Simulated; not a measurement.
# F10As2, r2SCAN: a self-consistent calculation at fixed positions

Program: an electronic-structure code (development build), plane waves with its own PAW datasets. The cell is disordered. It was generated, and needn't be a real material.

## Input

Lengths are in Å, energies in eV and positions fractional. Keys for the starting density, mixing and convergence are left out.

```yaml
crystal:
  lattice:
    - [6.282518, 0.427027, -0.953352]
    - [0.308872, 4.692008, -0.747985]
    - [-0.477323, 0.233044, 7.112757]
  atoms:
    - { symbol: F, position: [0.62127, 0.150156, 0.321416] }
    - { symbol: F, position: [0.999134, 0.239755, 0.565962] }
    - { symbol: F, position: [0.024384, 0.754501, 0.434319] }
    - { symbol: F, position: [0.329018, 0.757788, 0.688591] }
    - { symbol: F, position: [0.735111, 0.70062, 0.168412] }
    - { symbol: F, position: [0.371004, 0.881414, 0.391769] }
    - { symbol: F, position: [0.705669, 0.598025, 0.479451] }
    - { symbol: F, position: [0.397026, 0.921129, 0.018576] }
    - { symbol: F, position: [0.987972, 0.799334, 0.772417] }
    - { symbol: F, position: [0.407569, 0.420391, 0.07639] }
    - { symbol: As, position: [0.597519, 0.212292, 0.728563] }
    - { symbol: As, position: [0.993066, 0.146388, 0.142587] }
kpoints:
  mp_grid: { grid: [3, 4, 3], shift: [0.5, 0.5, 0.0] }
magnetization:
  spin_polarized: false
scf:
  occupations: { method: methfessel_paxton, width: 0.0265 }
  lower_state_search: "off"
hamiltonian:
  pseudopotentials: { kind: paw }
  xc: r2scan
basis:
  ecutwfc: 500
```

## Result

- Free energy: -17791.2111 eV per cell, -1482.6009 eV per atom (its zero depends on the PAW datasets)
- Energy extrapolated to zero smearing: -17791.2110 eV per cell
- Valence electrons: 100
- k-points at the start of the run: 18
- Spin: not polarised

Electrons near each atom are the smooth valence density's integral over a sphere (radii in Å: F 0.96, As 1.40). The spheres may overlap, only waves up to 11 Å⁻¹ are summed, and the values aren't ionic charges.

| Atom | Electrons |
|---|---|
| F 1 | 6.39 |
| F 2 | 6.41 |
| F 3 | 6.36 |
| F 4 | 6.40 |
| F 5 | 6.42 |
| F 6 | 6.39 |
| F 7 | 6.36 |
| F 8 | 6.39 |
| F 9 | 6.43 |
| F 10 | 6.40 |
| As 11 | 12.78 |
| As 12 | 12.80 |

Long-wave Fourier components of the smooth valence density, as the integral over the cell of the density times exp(-iG·r), in electrons:

| h k l | d, Å | Re | Im |
|---|---|---|---|
| 0 0 1 | 6.934 | -6.29 | -5.20 |
| 1 0 0 | 6.170 | -3.64 | 6.72 |
| 1 0 -1 | 5.140 | -6.90 | -0.92 |
| 0 1 0 | 4.681 | 14.1 | 0.24 |
| 1 0 1 | 4.215 | -0.49 | -9.78 |
| 0 1 -1 | 4.072 | 3.12 | -4.57 |
| 1 1 0 | 3.988 | 12.9 | -3.79 |
| 1 1 -1 | 3.826 | 14.0 | -6.41 |
| 0 1 1 | 3.712 | 2.88 | -8.98 |
| 1 -1 0 | 3.515 | -6.45 | -7.76 |
| 0 0 2 | 3.467 | -5.17 | -14.7 |
| 1 0 -2 | 3.315 | 3.11 | -2.84 |
| 1 -1 -1 | 3.184 | 2.76 | 20.2 |
| 1 1 1 | 3.178 | -13.2 | 8.42 |

This state isn't known to be the ground state.
